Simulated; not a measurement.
# Y2Se6Ag2Re2, a composed functional: a self-consistent calculation at fixed positions

Program: an electronic-structure code (development build), plane waves with its own PAW datasets. The cell is a known structure type with other elements put in, at an estimated volume. It was generated, and needn't be a real material.

## Input

Lengths are in Å, energies in eV and positions fractional. Keys for the starting density, mixing and convergence are left out.

```yaml
crystal:
  lattice:
    - [4.051566, 0.0, 0.0]
    - [2.025783, -6.704821, 0.0]
    - [0.0, 0.0, -10.165713]
  atoms:
    - { symbol: "Y", position: [0.0, 0.0, 0.0] }
    - { symbol: "Y", position: [0.0, 0.0, 0.5] }
    - { symbol: Se, position: [0.63717, 0.72566, 0.95087] }
    - { symbol: Se, position: [0.36283, 0.27434, 0.45087] }
    - { symbol: Se, position: [0.36283, 0.27434, 0.04913] }
    - { symbol: Se, position: [0.63717, 0.72566, 0.54913] }
    - { symbol: Ag, position: [0.53155, 0.9369, 0.75] }
    - { symbol: Ag, position: [0.46845, 0.0631, 0.25] }
    - { symbol: Se, position: [0.0787, 0.8426, 0.25] }
    - { symbol: Se, position: [0.9213, 0.1574, 0.75] }
    - { symbol: Re, position: [0.24967, 0.50066, 0.75] }
    - { symbol: Re, position: [0.75033, 0.49934, 0.25] }
kpoints:
  mp_grid: { grid: [5, 3, 2], shift: [0.5, 0.5, 0.0] }
magnetization:
  spin_polarized: false
scf:
  occupations: { method: cold, width: 0.0165 }
  lower_state_search: "off"
hamiltonian:
  pseudopotentials: { kind: paw }
  xc: { exchange: rpw86, correlation: lyp }
basis:
  ecutwfc: 420
```

## Result

- Free energy: -77908.9080 eV per cell, -6492.4090 eV per atom (its zero depends on the PAW datasets)
- Energy extrapolated to zero smearing: -77908.9072 eV per cell
- Valence electrons: 186
- k-points at the start of the run: 16
- Spin: not polarised

Electrons near each atom are the smooth valence density's integral over a sphere (radii in Å: Y 1.40, Se 1.40, Ag 1.40, Re 1.40). The spheres may overlap, only waves up to 11 Å⁻¹ are summed, and the values aren't ionic charges.

| Atom | Electrons |
|---|---|
| Y 1 | 9.00 |
| Y 2 | 9.00 |
| Se 3 | 15.11 |
| Se 4 | 15.11 |
| Se 5 | 15.11 |
| Se 6 | 15.11 |
| Ag 7 | 18.37 |
| Ag 8 | 18.37 |
| Se 9 | 15.27 |
| Se 10 | 15.27 |
| Re 11 | 13.00 |
| Re 12 | 13.00 |

Long-wave Fourier components of the smooth valence density, as its integral over the cell times exp(-iG·r), in electrons:

| h k l | d, Å | Re | Im |
|---|---|---|---|
| 0 1 0 | 6.705 | 31.1 | 0.00 |
| 0 1 1 | 5.597 | -6.32 | 0.00 |
| 0 1 -1 | 5.597 | 6.32 | 0.00 |
| 0 0 2 | 5.083 | -22.5 | 0.00 |
| 0 1 2 | 4.051 | -13.1 | 0.00 |
| 0 1 -2 | 4.051 | -13.1 | 0.00 |
| 1 0 0 | 3.878 | -25.9 | 0.00 |
| 1 1 0 | 3.878 | -25.9 | 0.00 |
| 1 0 1 | 3.624 | -8.91 | 0.00 |
| 1 0 -1 | 3.624 | 8.91 | 0.00 |
| 1 1 1 | 3.624 | 8.90 | 0.00 |
| 1 1 -1 | 3.624 | -8.90 | 0.00 |
| 0 2 0 | 3.352 | -4.76 | 0.00 |
| 0 2 1 | 3.184 | 6.38 | 0.00 |

This state isn't known to be the ground state.
